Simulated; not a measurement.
# Ag8Ga4, RPBE: a self-consistent calculation at fixed positions

Program: an electronic-structure code (development build), plane waves with its own PAW datasets. The cell is a known structure type with other elements put in, at an estimated volume. It was generated, and needn't be a real material.

## Input

Lengths are in Å, energies in eV and positions fractional. Keys for the starting density, mixing and convergence are left out.

```yaml
crystal:
  lattice:
    - [4.174598, 0.0, 0.0]
    - [0.0, 6.806986, 0.0]
    - [0.0, 0.0, 7.484796]
  atoms:
    - { symbol: Ag, position: [0.8537, 0.11503, 0.451] }
    - { symbol: Ag, position: [0.6463, 0.88497, 0.951] }
    - { symbol: Ag, position: [0.3537, 0.38497, 0.549] }
    - { symbol: Ag, position: [0.1463, 0.61503, 0.049] }
    - { symbol: Ag, position: [0.4745, 0.77441, 0.36152] }
    - { symbol: Ag, position: [0.0255, 0.22559, 0.86152] }
    - { symbol: Ag, position: [0.9745, 0.72559, 0.63848] }
    - { symbol: Ag, position: [0.5255, 0.27441, 0.13848] }
    - { symbol: Ga, position: [0.1124, 0.99787, 0.15274] }
    - { symbol: Ga, position: [0.3876, 0.00213, 0.65274] }
    - { symbol: Ga, position: [0.6124, 0.50213, 0.84726] }
    - { symbol: Ga, position: [0.8876, 0.49787, 0.34726] }
kpoints:
  mp_grid: { grid: [4, 3, 3], shift: [0.5, 0.0, 0.0] }
magnetization:
  spin_polarized: false
scf:
  occupations: { method: fermi_dirac }
  lower_state_search: "off"
hamiltonian:
  pseudopotentials: { kind: paw }
  xc: rpbe
basis:
  ecutwfc: 420
```

## Result

- Free energy: -75941.0235 eV per cell, -6328.4186 eV per atom (its zero depends on the PAW datasets)
- Energy extrapolated to zero smearing: -75940.9475 eV per cell
- Valence electrons: 204
- k-points at the start of the run: 8
- Spin: not polarised

Electrons near each atom are the smooth valence density's integral over a sphere (radii in Å: Ag 1.40, Ga 1.40). The spheres may overlap, only waves up to 11 Å⁻¹ are summed, and the values aren't ionic charges.

| Atom | Electrons |
|---|---|
| Ag 1 | 18.17 |
| Ag 2 | 18.17 |
| Ag 3 | 18.17 |
| Ag 4 | 18.17 |
| Ag 5 | 18.13 |
| Ag 6 | 18.13 |
| Ag 7 | 18.13 |
| Ag 8 | 18.13 |
| Ga 9 | 12.09 |
| Ga 10 | 12.09 |
| Ga 11 | 12.09 |
| Ga 12 | 12.09 |

Long-wave Fourier components of the smooth valence density, as its integral over the cell times exp(-iG·r), in electrons:

| h k l | d, Å | Re | Im |
|---|---|---|---|
| 0 1 1 | 5.036 | 0.00 | -0.12 |
| 0 1 -1 | 5.036 | 0.00 | -0.12 |
| 0 0 2 | 3.742 | 23.6 | 0.00 |
| 1 0 1 | 3.646 | 0.00 | 7.68 |
| 1 0 -1 | 3.646 | 0.00 | -7.68 |
| 1 1 0 | 3.559 | 0.00 | 6.60 |
| 1 -1 0 | 3.559 | 0.00 | 6.60 |
| 0 2 0 | 3.404 | -6.82 | 0.00 |
| 0 1 2 | 3.279 | 0.00 | -4.33 |
| 0 1 -2 | 3.279 | 0.00 | 4.33 |
| 1 1 1 | 3.214 | -1.38 | -15.0 |
| 1 1 -1 | 3.214 | -1.38 | 15.0 |
| 1 -1 1 | 3.214 | -1.38 | 15.0 |
| 1 -1 -1 | 3.214 | -1.38 | -15.0 |

This state isn't known to be the ground state.
